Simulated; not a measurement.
# Ca2Cd4, a composed functional: a self-consistent calculation at fixed positions

Program: an electronic-structure code (development build), plane waves with its own PAW datasets. The cell is a known structure type with other elements put in, at an estimated volume. It was generated, and needn't be a real material.

## Input

Lengths are in Å, energies in eV and positions fractional. Keys for the starting density, mixing and convergence are left out.

```yaml
crystal:
  lattice:
    - [0.0, 4.506908, 4.506908]
    - [4.506908, 0.0, 4.506908]
    - [4.506908, 4.506908, 0.0]
  atoms:
    - { symbol: Ca, position: [0.125, 0.125, 0.125] }
    - { symbol: Ca, position: [0.875, 0.875, 0.875] }
    - { symbol: Cd, position: [0.5, 0.5, 0.5] }
    - { symbol: Cd, position: [0.0, 0.5, 0.5] }
    - { symbol: Cd, position: [0.5, 0.5, 0.0] }
    - { symbol: Cd, position: [0.5, 0.0, 0.5] }
kpoints:
  mp_grid: { grid: [4, 4, 4], shift: [0.0, 0.0, 0.0] }
magnetization:
  spin_polarized: false
scf:
  occupations: { method: fermi_dirac }
  lower_state_search: "off"
hamiltonian:
  pseudopotentials: { kind: paw }
  xc: { exchange: { rpw86: 0.89, rpbe: 0.11 }, correlation: pbesol }
basis:
  ecutwfc: 420
```

## Result

- Free energy: -36902.5403 eV per cell, -6150.4234 eV per atom (its zero depends on the PAW datasets)
- Energy extrapolated to zero smearing: -36902.4654 eV per cell
- Valence electrons: 100
- k-points at the start of the run: 8
- Spin: not polarised

Electrons near each atom are the smooth valence density's integral over a sphere (radii in Å: Ca 1.40, Cd 1.40). The spheres may overlap, only waves up to 11 Å⁻¹ are summed, and the values aren't ionic charges.

| Atom | Electrons |
|---|---|
| Ca 1 | 8.32 |
| Ca 2 | 8.32 |
| Cd 3 | 18.68 |
| Cd 4 | 18.68 |
| Cd 5 | 18.68 |
| Cd 6 | 18.68 |

Long-wave Fourier components of the smooth valence density, as its integral over the cell times exp(-iG·r), in electrons:

| h k l | d, Å | Re | Im |
|---|---|---|---|
| 0 0 1 | 5.204 | -23.6 | 0.00 |
| 0 1 0 | 5.204 | -23.6 | 0.00 |
| 1 0 0 | 5.204 | -23.6 | 0.00 |
| 1 1 1 | 5.204 | 23.6 | 0.00 |
| 0 1 -1 | 3.187 | 11.6 | 0.00 |
| 1 0 -1 | 3.187 | 11.6 | 0.00 |
| 1 1 2 | 3.187 | -11.6 | 0.00 |
| 1 2 1 | 3.187 | -11.6 | 0.00 |
| 1 -1 0 | 3.187 | 11.6 | 0.00 |
| 2 1 1 | 3.187 | -11.6 | 0.00 |
| 0 1 2 | 2.718 | -32.3 | 0.00 |
| 0 2 1 | 2.718 | -32.3 | 0.00 |
| 1 0 2 | 2.718 | -32.3 | 0.00 |
| 1 1 -1 | 2.718 | 32.3 | 0.00 |

This state isn't known to be the ground state.
